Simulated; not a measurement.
# Tl2Sn2, PBEsol: a self-consistent calculation at fixed positions

Program: an electronic-structure code (development build), plane waves with its own PAW datasets. The cell is disordered. It was generated, and needn't be a real material.

## Input

Lengths are in Å, energies in eV and positions fractional. Keys for the starting density, mixing and convergence are left out.

```yaml
crystal:
  lattice:
    - [5.216103, 0.498672, 0.826673]
    - [-0.020965, 5.018144, -0.400246]
    - [0.219533, 0.145827, 4.592035]
  atoms:
    - { symbol: Tl, position: [0.355457, 0.711375, 0.576625] }
    - { symbol: Sn, position: [0.721164, 0.177942, 0.494186] }
    - { symbol: Sn, position: [0.834189, 0.573244, 0.983172] }
    - { symbol: Tl, position: [0.28996, 0.152943, 0.115256] }
kpoints:
  mp_grid: { grid: [4, 4, 4], shift: [0.0, 0.5, 0.0] }
magnetization:
  spin_polarized: false
scf:
  occupations: { method: fermi_dirac, width: 0.1324 }
  lower_state_search: "off"
hamiltonian:
  pseudopotentials: { kind: paw }
  xc: pbesol
basis:
  ecutwfc: 420
```

## Result

- Free energy: -34490.4911 eV per cell, -8622.6228 eV per atom (its zero depends on the PAW datasets)
- Energy extrapolated to zero smearing: -34490.4301 eV per cell
- Valence electrons: 54
- k-points at the start of the run: 32
- Spin: not polarised

Electrons near each atom are the smooth valence density's integral over a sphere (radii in Å: Tl 1.40, Sn 1.40). The spheres may overlap, only waves up to 11 Å⁻¹ are summed, and the values aren't ionic charges.

| Atom | Electrons |
|---|---|
| Tl 1 | 11.28 |
| Sn 2 | 12.16 |
| Sn 3 | 12.10 |
| Tl 4 | 11.27 |

Long-wave Fourier components of the smooth valence density, as its integral over the cell times exp(-iG·r), in electrons:

| h k l | d, Å | Re | Im |
|---|---|---|---|
| 1 0 0 | 5.171 | -5.16 | 2.92 |
| 0 1 0 | 5.008 | -1.76 | -3.56 |
| 0 0 1 | 4.492 | -1.37 | -1.16 |
| 1 0 1 | 3.810 | 6.79 | -1.88 |
| 1 1 0 | 3.769 | -0.46 | -6.02 |
| 0 1 -1 | 3.458 | 1.62 | 5.38 |
| 1 -1 0 | 3.447 | -9.09 | -6.38 |
| 0 1 1 | 3.240 | -14.8 | -4.03 |
| 1 0 -1 | 3.085 | 10.6 | -0.89 |
| 1 1 1 | 3.047 | -23.7 | -2.31 |
| 1 -1 1 | 3.018 | 9.39 | -23.8 |
| 1 1 -1 | 2.750 | -22.0 | -13.5 |
| 2 0 0 | 2.585 | -16.5 | 12.0 |
| 1 -1 -1 | 2.519 | 15.9 | -11.8 |

This state isn't known to be the ground state.
